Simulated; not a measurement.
# Ga2Na2P4K4, a composed functional: a self-consistent calculation at fixed positions

Program: an electronic-structure code (development build), plane waves with its own PAW datasets. The cell is strained, with displaced atoms. It was generated, and needn't be a real material.

## Input

Lengths are in Å, energies in eV and positions fractional. Keys for the starting density, mixing and convergence are left out.

```yaml
crystal:
  lattice:
    - [0.004016, 0.005202, 6.349821]
    - [6.57505, 0.013767, 0.004149]
    - [3.3006, 7.209016, -3.166948]
  atoms:
    - { symbol: Ga, position: [0.744524, 0.502267, 0.992044] }
    - { symbol: Ga, position: [0.224857, 0.468693, 0.997875] }
    - { symbol: Na, position: [0.253511, 0.017932, 0.000497] }
    - { symbol: Na, position: [0.721355, 0.987945, 0.985503] }
    - { symbol: P, position: [0.607199, 0.639571, 0.202444] }
    - { symbol: P, position: [0.394778, 0.395371, 0.832523] }
    - { symbol: P, position: [0.926643, 0.783187, 0.838132] }
    - { symbol: P, position: [0.110548, 0.206225, 0.182777] }
    - { symbol: K, position: [0.8439, 0.384423, 0.664264] }
    - { symbol: K, position: [0.200482, 0.573959, 0.347244] }
    - { symbol: K, position: [0.699673, 0.06227, 0.345573] }
    - { symbol: K, position: [0.366894, 0.914429, 0.680445] }
kpoints:
  mp_grid: { grid: [3, 3, 3], shift: [0.0, 0.0, 0.0] }
magnetization:
  spin_polarized: false
scf:
  occupations: { method: fermi_dirac, width: 0.0368 }
  lower_state_search: "off"
hamiltonian:
  pseudopotentials: { kind: paw }
  xc: { exchange: { b88: 0.67, rpbe: 0.33 }, correlation: pbe }
basis:
  ecutwfc: 420
```

## Result

- Free energy: -19768.2526 eV per cell, -1647.3544 eV per atom (its zero depends on the PAW datasets)
- Energy extrapolated to zero smearing: -19768.2526 eV per cell
- Valence electrons: 100
- k-points at the start of the run: 14
- Spin: not polarised

Electrons near each atom are the smooth valence density's integral over a sphere (radii in Å: Ga 1.40, Na 1.40, P 1.39, K 1.40). The spheres may overlap, only waves up to 11 Å⁻¹ are summed, and the values aren't ionic charges.

| Atom | Electrons |
|---|---|
| Ga 1 | 12.06 |
| Ga 2 | 12.41 |
| Na 3 | 8.47 |
| Na 4 | 8.43 |
| P 5 | 4.37 |
| P 6 | 4.64 |
| P 7 | 4.56 |
| P 8 | 4.62 |
| K 9 | 7.86 |
| K 10 | 7.86 |
| K 11 | 7.84 |
| K 12 | 7.88 |

Long-wave Fourier components of the smooth valence density, as its integral over the cell times exp(-iG·r), in electrons:

| h k l | d, Å | Re | Im |
|---|---|---|---|
| 0 0 1 | 7.205 | 32.0 | 1.62 |
| 0 1 1 | 5.991 | -8.90 | -1.40 |
| 0 1 0 | 5.972 | -9.78 | -2.18 |
| 1 0 0 | 5.814 | -0.71 | -0.03 |
| 1 0 -1 | 5.807 | 1.16 | -0.92 |
| 1 1 0 | 4.570 | -6.74 | -0.67 |
| 1 -1 -1 | 4.565 | 1.29 | 0.60 |
| 0 1 2 | 3.886 | -8.39 | -3.61 |
| 0 1 -1 | 3.871 | -6.01 | -1.75 |
| 1 1 1 | 3.866 | 2.91 | -1.89 |
| 1 -1 -2 | 3.859 | 12.1 | -4.51 |
| 1 -1 0 | 3.853 | -9.22 | 5.63 |
| 1 1 -1 | 3.852 | -17.6 | -0.51 |
| 1 0 1 | 3.834 | -0.57 | -1.64 |

This state isn't known to be the ground state.
